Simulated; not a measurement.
# Mo2O2Br2, r2SCAN: a self-consistent calculation at fixed positions

Program: an electronic-structure code (development build), plane waves with its own PAW datasets. The cell is a known structure type with other elements put in, at an estimated volume. It was generated, and needn't be a real material.

## Input

Lengths are in Å, energies in eV and positions fractional. Keys for the starting density, mixing and convergence are left out.

```yaml
crystal:
  lattice:
    - [3.789789, 0.0, 0.0]
    - [0.0, 3.393241, 0.0]
    - [0.0, 0.0, 8.458006]
  atoms:
    - { symbol: Mo, position: [0.25, 0.25, 0.104] }
    - { symbol: Mo, position: [0.75, 0.75, 0.896] }
    - { symbol: O, position: [0.25, 0.75, 0.963] }
    - { symbol: O, position: [0.75, 0.25, 0.037] }
    - { symbol: Br, position: [0.25, 0.75, 0.328] }
    - { symbol: Br, position: [0.75, 0.25, 0.672] }
kpoints:
  mp_grid: { grid: [5, 5, 2], shift: [0.5, 0.5, 0.0] }
magnetization:
  spin_polarized: false
scf:
  occupations: { method: fermi_dirac, width: 0.0127 }
  lower_state_search: "off"
hamiltonian:
  pseudopotentials: { kind: paw }
  xc: r2scan
basis:
  ecutwfc: 500
```

## Result

- Free energy: -16657.4852 eV per cell, -2776.2475 eV per atom (its zero depends on the PAW datasets)
- Energy extrapolated to zero smearing: -16657.4826 eV per cell
- Valence electrons: 54
- k-points at the start of the run: 18
- Spin: not polarised

Electrons near each atom are the smooth valence density's integral over a sphere (radii in Å: Mo 1.40, O 0.95, Br 1.40). The spheres may overlap, only waves up to 11 Å⁻¹ are summed, and the values aren't ionic charges.

| Atom | Electrons |
|---|---|
| Mo 1 | 13.08 |
| Mo 2 | 13.08 |
| O 3 | 5.92 |
| O 4 | 5.92 |
| Br 5 | 6.21 |
| Br 6 | 6.21 |

Long-wave Fourier components of the smooth valence density, as its integral over the cell times exp(-iG·r), in electrons:

| h k l | d, Å | Re | Im |
|---|---|---|---|
| 0 0 1 | 8.458 | 25.6 | 0.00 |
| 0 0 2 | 4.229 | 9.40 | 0.00 |
| 1 0 1 | 3.458 | -14.7 | 0.00 |
| 1 0 -1 | 3.458 | 14.7 | 0.00 |
| 0 1 1 | 3.149 | -6.34 | 0.00 |
| 0 1 -1 | 3.149 | 6.34 | 0.00 |
| 1 0 2 | 2.822 | -5.98 | 0.00 |
| 1 0 -2 | 2.822 | 5.98 | 0.00 |
| 0 0 3 | 2.819 | 6.20 | 0.00 |
| 0 1 2 | 2.647 | -20.1 | 0.00 |
| 0 1 -2 | 2.647 | 20.1 | 0.00 |
| 1 1 0 | 2.528 | -0.97 | 0.00 |
| 1 -1 0 | 2.528 | 0.97 | 0.00 |
| 1 1 1 | 2.422 | -3.72 | 0.00 |

This state isn't known to be the ground state.
